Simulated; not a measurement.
# Ru4Sb4Se4, PBE: a self-consistent calculation at fixed positions

Program: an electronic-structure code (development build), plane waves with its own PAW datasets. The cell is a known structure type with other elements put in, at an estimated volume. It was generated, and needn't be a real material.

## Input

Lengths are in Å, energies in eV and positions fractional. Keys for the starting density, mixing and convergence are left out.

```yaml
crystal:
  lattice:
    - [6.152107, 0.0, 0.0]
    - [0.0, 6.152107, 0.0]
    - [0.0, 0.0, 6.152107]
  atoms:
    - { symbol: Ru, position: [0.98123, 0.98123, 0.98123] }
    - { symbol: Ru, position: [0.51877, 0.01877, 0.48123] }
    - { symbol: Ru, position: [0.48123, 0.51877, 0.01877] }
    - { symbol: Ru, position: [0.01877, 0.48123, 0.51877] }
    - { symbol: Sb, position: [0.62674, 0.62674, 0.62674] }
    - { symbol: Sb, position: [0.87326, 0.37326, 0.12674] }
    - { symbol: Sb, position: [0.12674, 0.87326, 0.37326] }
    - { symbol: Sb, position: [0.37326, 0.12674, 0.87326] }
    - { symbol: Se, position: [0.38118, 0.38118, 0.38118] }
    - { symbol: Se, position: [0.11882, 0.61882, 0.88118] }
    - { symbol: Se, position: [0.88118, 0.11882, 0.61882] }
    - { symbol: Se, position: [0.61882, 0.88118, 0.11882] }
kpoints:
  mp_grid: { grid: [3, 3, 3], shift: [0.0, 0.0, 0.0] }
magnetization:
  spin_polarized: false
scf:
  occupations: { method: fermi_dirac }
  lower_state_search: "off"
hamiltonian:
  pseudopotentials: { kind: paw }
  xc: pbe
basis:
  ecutwfc: 420
```

## Result

- Free energy: -71330.8892 eV per cell, -5944.2408 eV per atom (its zero depends on the PAW datasets)
- Energy extrapolated to zero smearing: -71330.6922 eV per cell
- Valence electrons: 188
- k-points at the start of the run: 4
- Spin: not polarised

Electrons near each atom are the smooth valence density's integral over a sphere (radii in Å: Ru 1.40, Sb 1.40, Se 1.40). The spheres may overlap, only waves up to 11 Å⁻¹ are summed, and the values aren't ionic charges.

| Atom | Electrons |
|---|---|
| Ru 1 | 15.38 |
| Ru 2 | 15.38 |
| Ru 3 | 15.38 |
| Ru 4 | 15.38 |
| Sb 5 | 13.18 |
| Sb 6 | 13.18 |
| Sb 7 | 13.18 |
| Sb 8 | 13.18 |
| Se 9 | 15.28 |
| Se 10 | 15.28 |
| Se 11 | 15.28 |
| Se 12 | 15.28 |

Long-wave Fourier components of the smooth valence density, as the integral over the cell of the density times exp(-iG·r), in electrons:

| h k l | d, Å | Re | Im |
|---|---|---|---|
| 0 1 1 | 4.350 | 0.00 | 9.15 |
| 0 1 -1 | 4.350 | 0.00 | 9.15 |
| 1 0 1 | 4.350 | 0.00 | 9.15 |
| 1 0 -1 | 4.350 | 0.00 | -9.15 |
| 1 1 0 | 4.350 | 0.00 | 9.15 |
| 1 -1 0 | 4.350 | 0.00 | 9.15 |
| 1 1 1 | 3.552 | 10.9 | 0.29 |
| 1 1 -1 | 3.552 | 10.9 | -0.29 |
| 1 -1 1 | 3.552 | 10.9 | -0.29 |
| 1 -1 -1 | 3.552 | 10.9 | 0.29 |
| 0 0 2 | 3.076 | 41.3 | 0.00 |
| 0 2 0 | 3.076 | 41.3 | 0.00 |
| 2 0 0 | 3.076 | 41.3 | 0.00 |
| 0 1 2 | 2.751 | 0.00 | 1.11 |

This state isn't known to be the ground state.
